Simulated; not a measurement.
# PbSMn2Sn2Ir2, r2SCAN +U: a self-consistent calculation at fixed positions

Program: an electronic-structure code (development build), plane waves with its own PAW datasets. The cell is a stack of two films. It was generated, and needn't be a real material.

## Input

Lengths are in Å, energies in eV and positions fractional. Keys for the starting density, mixing and convergence are left out.

```yaml
crystal:
  lattice:
    - [4.243422, -0.027631, -0.014294]
    - [0.039076, -6.013003, 0.04229]
    - [-0.024053, -0.050321, 7.008351]
  atoms:
    - { symbol: Pb, position: [0.150333, 0.143137, 0.12435], spin: 0.0 }
    - { symbol: S, position: [0.153564, 0.692032, 0.165391], spin: 0.0 }
    - { symbol: Mn, position: [0.342047, 0.283835, 0.414326], spin: 4.5 }
    - { symbol: Mn, position: [0.783563, 0.740989, 0.775583], spin: 4.5 }
    - { symbol: Sn, position: [0.800292, 0.506057, 0.438997], spin: 0.0 }
    - { symbol: Sn, position: [0.360047, 0.066569, 0.742035], spin: 0.0 }
    - { symbol: Ir, position: [0.398253, 0.744887, 0.518828], spin: 1.0 }
    - { symbol: Ir, position: [0.767594, 0.293256, 0.798254], spin: 1.0 }
kpoints:
  mp_grid: { grid: [4, 3, 3], shift: [0.0, 0.5, 0.0] }
magnetization:
  spin_polarized: true
scf:
  occupations: { method: fermi_dirac }
hamiltonian:
  pseudopotentials: { kind: paw }
  xc: r2scan
  hubbard:
    projectors: all-electron-ortho-atomic
    sites:
      - { species: Ir, l: d, u_eff: 1.96 }
      - { species: Mn, l: d, u_eff: 2.59 }
basis:
  ecutwfc: 500
```

## Result

- Free energy: -56599.4495 eV per cell, -7074.9312 eV per atom (its zero depends on the PAW datasets)
- Energy extrapolated to zero smearing: -56599.3950 eV per cell
- Valence electrons: 112
- k-points at the start of the run: 19
- Spin: collinear
- Total spin moment of the cell: about 8.5 μB

Electrons near each atom are the smooth valence density's integral over a sphere (radii in Å: Pb 1.40, S 1.32, Mn 1.40, Sn 1.40, Ir 1.40). The spheres may overlap, only waves up to 11 Å⁻¹ are summed, and the values aren't ionic charges. The spin moments are the program's own, from other spheres that don't overlap.

| Atom | Electrons | Spin moment, μB |
|---|---|---|
| Pb 1 | 12.14 | -0.01 |
| S 2 | 5.22 | -0.03 |
| Mn 3 | 14.45 | 3.91 |
| Mn 4 | 14.05 | 4.21 |
| Sn 5 | 12.74 | -0.05 |
| Sn 6 | 12.84 | -0.02 |
| Ir 7 | 16.31 | 0.03 |
| Ir 8 | 16.18 | 0.03 |

Long-wave Fourier components of the smooth valence density, as its integral over the cell times exp(-iG·r), in electrons:

| h k l | d, Å | Re | Im |
|---|---|---|---|
| 0 0 1 | 7.008 | -21.2 | 17.7 |
| 0 1 0 | 6.012 | -3.61 | -8.15 |
| 0 1 1 | 4.596 | 9.23 | -0.98 |
| 0 1 -1 | 4.531 | 20.1 | -16.3 |
| 1 0 0 | 4.243 | -8.57 | -2.54 |
| 1 0 -1 | 3.641 | 40.9 | 12.8 |
| 1 0 1 | 3.619 | -5.31 | -0.93 |
| 0 0 2 | 3.504 | -7.66 | 11.0 |
| 1 1 0 | 3.488 | -12.9 | -21.8 |
| 1 -1 0 | 3.446 | 3.94 | -17.8 |
| 1 1 1 | 3.126 | 8.02 | 1.59 |
| 1 1 -1 | 3.119 | -0.77 | 6.82 |
| 1 -1 -1 | 3.109 | -3.27 | 11.2 |
| 1 -1 1 | 3.075 | 7.67 | -9.01 |

This state isn't known to be the ground state.
